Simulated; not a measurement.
# CdNi3N, a composed functional: a self-consistent calculation at fixed positions

Program: an electronic-structure code (development build), plane waves with its own PAW datasets. The cell is disordered. It was generated, and needn't be a real material.

## Input

Lengths are in Å, energies in eV and positions fractional. Keys for the starting density, mixing and convergence are left out.

```yaml
crystal:
  lattice:
    - [4.15643, 0.042154, 0.354894]
    - [-0.838577, 4.217555, 0.68499]
    - [-1.007818, 0.561616, 3.739261]
  atoms:
    - { symbol: Cd, position: [0.451808, 0.273951, 0.004869] }
    - { symbol: Ni, position: [0.995649, 0.163487, 0.421698] }
    - { symbol: Ni, position: [0.486532, 0.672608, 0.362228] }
    - { symbol: Ni, position: [0.998386, 0.638783, 0.886847] }
    - { symbol: "N", position: [0.610284, 0.918887, 0.790858] }
kpoints:
  mp_grid: { grid: [5, 5, 5], shift: [0.0, 0.0, 0.5] }
magnetization:
  spin_polarized: false
scf:
  occupations: { method: fermi_dirac }
  lower_state_search: "off"
hamiltonian:
  pseudopotentials: { kind: paw }
  xc: { exchange: { rpw86: 0.79, slater: 0.21 }, correlation: pbe }
basis:
  ecutwfc: 420
```

## Result

- Free energy: -26154.6287 eV per cell, -5230.9257 eV per atom (its zero depends on the PAW datasets)
- Energy extrapolated to zero smearing: -26154.5218 eV per cell
- Valence electrons: 79
- k-points at the start of the run: 63
- Spin: not polarised

Electrons near each atom are the smooth valence density's integral over a sphere (radii in Å: Cd 1.40, Ni 1.38, N 1.02). The spheres may overlap, only waves up to 11 Å⁻¹ are summed, and the values aren't ionic charges.

| Atom | Electrons |
|---|---|
| Cd 1 | 19.14 |
| Ni 2 | 17.53 |
| Ni 3 | 17.60 |
| Ni 4 | 17.67 |
| N 5 | 4.56 |

Long-wave Fourier components of the smooth valence density, as its integral over the cell times exp(-iG·r), in electrons:

| h k l | d, Å | Re | Im |
|---|---|---|---|
| 1 0 0 | 4.079 | -2.81 | -2.91 |
| 0 1 0 | 4.068 | -7.99 | -1.62 |
| 0 0 1 | 3.652 | 4.63 | -5.44 |
| 0 1 1 | 3.289 | -15.7 | -4.13 |
| 1 -1 0 | 3.068 | 8.12 | 4.85 |
| 1 0 -1 | 2.909 | -3.25 | -13.4 |
| 1 -1 -1 | 2.870 | -28.3 | -22.9 |
| 1 1 0 | 2.724 | 0.68 | 0.98 |
| 1 0 1 | 2.565 | -7.98 | 7.35 |
| 0 1 -1 | 2.368 | -4.42 | -0.21 |
| 1 1 1 | 2.333 | -35.9 | 17.6 |
| 0 2 1 | 2.081 | -7.99 | 16.7 |
| 1 1 -1 | 2.059 | 0.38 | 43.2 |
| 2 0 0 | 2.040 | 40.0 | 6.01 |

This state isn't known to be the ground state.
